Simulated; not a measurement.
# MgNa2Sb2, PBE: a self-consistent calculation at fixed positions

Program: an electronic-structure code (development build), plane waves with its own PAW datasets. The cell is a crystal's, with a point defect. It was generated, and needn't be a real material.

## Input

Lengths are in Å, energies in eV and positions fractional. Keys for the starting density, mixing and convergence are left out.

```yaml
crystal:
  lattice:
    - [4.871088, 0.072372, 0.027309]
    - [0.072372, 4.881057, -0.162262]
    - [0.044841, -0.266426, 7.609037]
  atoms:
    - { symbol: Mg, position: [0.442085, 0.48121, 0.994713] }
    - { symbol: Na, position: [0.479815, 0.989997, 0.591522] }
    - { symbol: Na, position: [0.95711, 0.459087, 0.342851] }
    - { symbol: Sb, position: [0.514509, 0.997057, 0.223222] }
    - { symbol: Sb, position: [0.981701, 0.5392, 0.77987] }
kpoints:
  mp_grid: { grid: [4, 4, 3], shift: [0.0, 0.0, 0.5] }
magnetization:
  spin_polarized: false
scf:
  occupations: { method: fermi_dirac }
  lower_state_search: "off"
hamiltonian:
  pseudopotentials: { kind: paw }
  xc: pbe
basis:
  ecutwfc: 420
```

## Result

- Free energy: -17866.0624 eV per cell, -3573.2125 eV per atom (its zero depends on the PAW datasets)
- Energy extrapolated to zero smearing: -17865.9921 eV per cell
- Valence electrons: 58
- k-points at the start of the run: 26
- Spin: not polarised

Electrons near each atom are the smooth valence density's integral over a sphere (radii in Å: Mg 1.40, Na 1.40, Sb 1.40). The spheres may overlap, only waves up to 11 Å⁻¹ are summed, and the values aren't ionic charges.

| Atom | Electrons |
|---|---|
| Mg 1 | 8.79 |
| Na 2 | 8.23 |
| Na 3 | 8.18 |
| Sb 4 | 13.04 |
| Sb 5 | 13.00 |

Long-wave Fourier components of the smooth valence density, as its integral over the cell times exp(-iG·r), in electrons:

| h k l | d, Å | Re | Im |
|---|---|---|---|
| 0 0 1 | 7.596 | 2.46 | -2.19 |
| 0 1 0 | 4.871 | -7.68 | 0.69 |
| 1 0 0 | 4.869 | -8.08 | 0.57 |
| 0 1 -1 | 4.234 | -6.09 | 12.3 |
| 1 0 1 | 4.124 | -2.99 | 8.80 |
| 1 0 -1 | 4.075 | -6.97 | -14.2 |
| 0 1 1 | 3.978 | -14.4 | -11.2 |
| 0 0 2 | 3.798 | -11.8 | 0.97 |
| 1 1 0 | 3.497 | -26.1 | 0.65 |
| 1 -1 0 | 3.393 | -25.5 | -1.08 |
| 1 1 -1 | 3.226 | 14.8 | 5.04 |
| 1 -1 1 | 3.165 | 17.5 | 4.54 |
| 1 1 1 | 3.130 | 9.16 | 8.12 |
| 0 1 -2 | 3.100 | -3.39 | 16.5 |

This state isn't known to be the ground state.
